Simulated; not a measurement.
# Li2Be2B2O6, a composed functional: a self-consistent calculation at fixed positions

Program: an electronic-structure code (development build), plane waves with its own PAW datasets. The cell is strained, with displaced atoms. It was generated, and needn't be a real material.

## Input

Lengths are in Å, energies in eV and positions fractional. Keys for the starting density, mixing and convergence are left out.

```yaml
crystal:
  lattice:
    - [4.410106, 0.052609, 0.076173]
    - [2.211051, 4.121834, 0.026482]
    - [1.841358, 1.496888, 5.333649]
  atoms:
    - { symbol: Li, position: [0.718292, 0.153025, 0.143218] }
    - { symbol: Li, position: [0.268316, 0.87718, 0.832337] }
    - { symbol: Be, position: [0.326567, 0.73368, 0.350086] }
    - { symbol: Be, position: [0.616125, 0.284331, 0.647621] }
    - { symbol: B, position: [0.06606, 0.405608, 0.245701] }
    - { symbol: B, position: [0.914323, 0.613257, 0.723359] }
    - { symbol: O, position: [0.104439, 0.695584, 0.202255] }
    - { symbol: O, position: [0.889315, 0.317666, 0.772729] }
    - { symbol: O, position: [0.325923, 0.111375, 0.268838] }
    - { symbol: O, position: [0.675573, 0.900986, 0.727116] }
    - { symbol: O, position: [0.255408, 0.549491, 0.657755] }
    - { symbol: O, position: [0.727032, 0.425638, 0.348317] }
kpoints:
  mp_grid: { grid: [5, 5, 4], shift: [0.5, 0.0, 0.0] }
magnetization:
  spin_polarized: false
scf:
  occupations: { method: fermi_dirac, width: 0.0814 }
  lower_state_search: "off"
hamiltonian:
  pseudopotentials: { kind: paw }
  xc:
    exchange: { pbe: { weight: 1.0, kappa: 0.612, mu: 0.152 } }
    correlation: pbesol
basis:
  ecutwfc: 420
```

## Result

- Free energy: -4286.2600 eV per cell, -357.1883 eV per atom (its zero depends on the PAW datasets)
- Energy extrapolated to zero smearing: -4286.2600 eV per cell
- Valence electrons: 52
- k-points at the start of the run: 51
- Spin: not polarised

Electrons near each atom are the smooth valence density's integral over a sphere (radii in Å: Li 1.40, Be 1.31, B 1.15, O 0.95). The spheres may overlap, only waves up to 11 Å⁻¹ are summed, and the values aren't ionic charges.

| Atom | Electrons |
|---|---|
| Li 1 | 4.11 |
| Li 2 | 4.04 |
| Be 3 | 4.41 |
| Be 4 | 5.33 |
| B 5 | 5.79 |
| B 6 | 6.33 |
| O 7 | 5.96 |
| O 8 | 5.96 |
| O 9 | 6.02 |
| O 10 | 6.09 |
| O 11 | 6.12 |
| O 12 | 6.02 |

Long-wave Fourier components of the smooth valence density, as its integral over the cell times exp(-iG·r), in electrons:

| h k l | d, Å | Re | Im |
|---|---|---|---|
| 0 0 1 | 5.305 | -4.38 | 0.48 |
| 0 1 0 | 3.949 | -5.30 | -1.04 |
| 1 0 0 | 3.795 | 3.50 | 0.14 |
| 1 1 1 | 3.758 | -0.44 | -0.60 |
| 0 1 1 | 3.667 | 1.81 | 0.52 |
| 1 1 0 | 3.557 | -0.54 | 0.94 |
| 1 0 1 | 3.400 | -2.68 | -0.10 |
| 1 0 -1 | 2.846 | 6.77 | -0.83 |
| 0 1 -1 | 2.829 | 7.58 | 0.76 |
| 1 1 2 | 2.736 | 19.2 | 1.10 |
| 0 0 2 | 2.653 | -22.1 | -1.87 |
| 0 1 2 | 2.535 | 4.31 | 0.98 |
| 1 1 -1 | 2.513 | 0.55 | 1.09 |
| 1 0 2 | 2.393 | -6.64 | -0.88 |

This state isn't known to be the ground state.
